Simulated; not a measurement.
# Au2Gd2, PBE: a self-consistent calculation at fixed positions

Program: an electronic-structure code (development build), plane waves with its own PAW datasets. The cell matches entry 1510156 of the Crystallography Open Database, at 0.971 times its volume per atom.

## Input

Lengths are in Å, energies in eV and positions fractional. Keys for the starting density, mixing and convergence are left out.

```yaml
crystal:
  lattice:
    - [3.55746083, 3.55746083, 0.0]
    - [3.55746083, -3.55746083, 0.0]
    - [0.0, 0.0, 3.55746083]
  atoms:
    - { symbol: Au, position: [0.0, 0.0, 0.0] }
    - { symbol: Au, position: [0.5, 0.5, 0.0] }
    - { symbol: Gd, position: [0.0, 0.5, 0.5], spin: 7.0 }
    - { symbol: Gd, position: [0.5, 0.0, 0.5], spin: -7.0 }
kpoints:
  mp_grid: { grid: [4, 4, 5], shift: [0.0, 0.0, 0.5] }
magnetization:
  spin_polarized: true
scf:
  occupations: { method: fermi_dirac }
hamiltonian:
  pseudopotentials: { kind: paw }
  xc: pbe
basis:
  ecutwfc: 420
```

## Result

- Free energy: -44966.3992 eV per cell, -11241.5998 eV per atom (its zero depends on the PAW datasets)
- Energy extrapolated to zero smearing: -44966.3399 eV per cell
- Valence electrons: 74
- k-points at the start of the run: 18
- Spin: collinear
- Total spin moment of the cell: about 0.0 μB

Electrons near each atom are the smooth valence density's integral over a sphere (radii in Å: Au 1.40, Gd 1.40). The spheres may overlap, only waves up to 11 Å⁻¹ are summed, and the values aren't ionic charges. The spin moments are the program's own, from other spheres that don't overlap.

| Atom | Electrons | Spin moment, μB |
|---|---|---|
| Au 1 | 17.94 | 0.00 |
| Au 2 | 17.94 | 0.00 |
| Gd 3 | 15.77 | 6.98 |
| Gd 4 | 15.77 | -6.98 |

Long-wave Fourier components of the smooth valence density, as its integral over the cell times exp(-iG·r), in electrons:

| h k l | d, Å | Re | Im |
|---|---|---|---|
| 1 -1 0 | 3.558 | 3.07 | 0.00 |
| 0 0 1 | 3.558 | 3.06 | 0.00 |
| 1 1 0 | 3.558 | 3.07 | 0.00 |
| 0 2 0 | 2.515 | 37.0 | 0.00 |
| 1 1 1 | 2.515 | 37.0 | 0.00 |
| 1 1 -1 | 2.515 | 37.0 | 0.00 |
| 1 -1 1 | 2.515 | 37.0 | 0.00 |
| 1 -1 -1 | 2.515 | 37.0 | 0.00 |
| 2 0 0 | 2.515 | 37.0 | 0.00 |
| 0 2 1 | 2.054 | 0.81 | 0.00 |
| 0 2 -1 | 2.054 | 0.81 | 0.00 |
| 2 0 1 | 2.054 | 0.81 | 0.00 |
| 2 0 -1 | 2.054 | 0.81 | 0.00 |
| 2 -2 0 | 1.779 | 21.8 | 0.00 |

This state isn't known to be the ground state.
